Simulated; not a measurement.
# In4Ni2S8, a composed functional: a self-consistent calculation at fixed positions

Program: an electronic-structure code (development build), plane waves with its own PAW datasets. The cell is a slab in vacuum. It was generated, and needn't be a real material.

## Input

Lengths are in Å, energies in eV and positions fractional. Keys for the starting density, mixing and convergence are left out.

```yaml
crystal:
  lattice:
    - [7.328304, 0.0, 0.0]
    - [0.004788, -7.411743, 0.0]
    - [0.0, 0.0, 21.20834926]
  atoms:
    - { symbol: In, position: [0.063358, 0.19394, 0.57922914] }
    - { symbol: In, position: [0.762222, 0.954943, 0.4619519] }
    - { symbol: In, position: [0.809822, 0.4449, 0.45675324] }
    - { symbol: In, position: [0.551576, 0.226899, 0.58033271] }
    - { symbol: Ni, position: [0.308008, 0.70053, 0.52688776] }
    - { symbol: Ni, position: [0.317962, 0.205507, 0.40078555] }
    - { symbol: S, position: [0.583765, 0.198997, 0.47725222] }
    - { symbol: S, position: [0.260559, 0.990349, 0.58093685] }
    - { symbol: S, position: [0.823012, 0.967062, 0.57140942] }
    - { symbol: S, position: [0.567425, 0.690015, 0.45697125] }
    - { symbol: S, position: [0.806449, 0.425281, 0.57422783] }
    - { symbol: S, position: [0.062871, 0.684489, 0.45427966] }
    - { symbol: S, position: [0.042713, 0.185287, 0.46094808] }
    - { symbol: S, position: [0.310951, 0.430163, 0.59921445] }
kpoints:
  mp_grid: { grid: [3, 3, 1], shift: [0.0, 0.5, 0.0] }
magnetization:
  spin_polarized: false
scf:
  occupations: { method: fermi_dirac, width: 0.0319 }
  lower_state_search: "off"
hamiltonian:
  pseudopotentials: { kind: paw }
  xc: { exchange: { rpw86: 0.71, slater: 0.29 }, correlation: pbesol }
efield:
  axis: 3
  dipole_correction: true
basis:
  ecutwfc: 420
```

## Result

- Free energy: -41209.9232 eV per cell, -2943.5659 eV per atom (its zero depends on the PAW datasets)
- Energy extrapolated to zero smearing: -41209.8767 eV per cell
- Valence electrons: 136
- k-points at the start of the run: 5
- Spin: not polarised

Electrons near each atom are the smooth valence density's integral over a sphere (radii in Å: In 1.40, Ni 1.38, S 1.32). The spheres may overlap, only waves up to 11 Å⁻¹ are summed, and the values aren't ionic charges.

| Atom | Electrons |
|---|---|
| In 1 | 11.92 |
| In 2 | 11.71 |
| In 3 | 11.55 |
| In 4 | 11.79 |
| Ni 5 | 17.20 |
| Ni 6 | 17.02 |
| S 7 | 5.67 |
| S 8 | 5.48 |
| S 9 | 5.37 |
| S 10 | 5.27 |
| S 11 | 5.40 |
| S 12 | 5.12 |
| S 13 | 5.32 |
| S 14 | 5.28 |

Long-wave Fourier components of the smooth valence density, as its integral over the cell times exp(-iG·r), in electrons:

| h k l | d, Å | Re | Im |
|---|---|---|---|
| 0 0 1 | 21.208 | -123 | 4.50 |
| 0 0 2 | 10.604 | 88.3 | -6.82 |
| 0 1 0 | 7.412 | 5.91 | -26.1 |
| 1 0 0 | 7.328 | -5.72 | -9.06 |
| 0 0 3 | 7.069 | -44.2 | 5.99 |
| 0 1 1 | 6.997 | -4.17 | 19.6 |
| 0 1 -1 | 6.997 | -5.37 | 20.4 |
| 1 0 1 | 6.926 | 5.25 | 7.38 |
| 1 0 -1 | 6.926 | 3.96 | 4.69 |
| 0 1 2 | 6.075 | 0.58 | -4.01 |
| 0 1 -2 | 6.075 | 2.83 | -4.31 |
| 1 0 2 | 6.029 | -4.85 | -0.15 |
| 1 0 -2 | 6.029 | 1.15 | 3.06 |
| 0 0 4 | 5.302 | 4.21 | -2.65 |

This state isn't known to be the ground state.
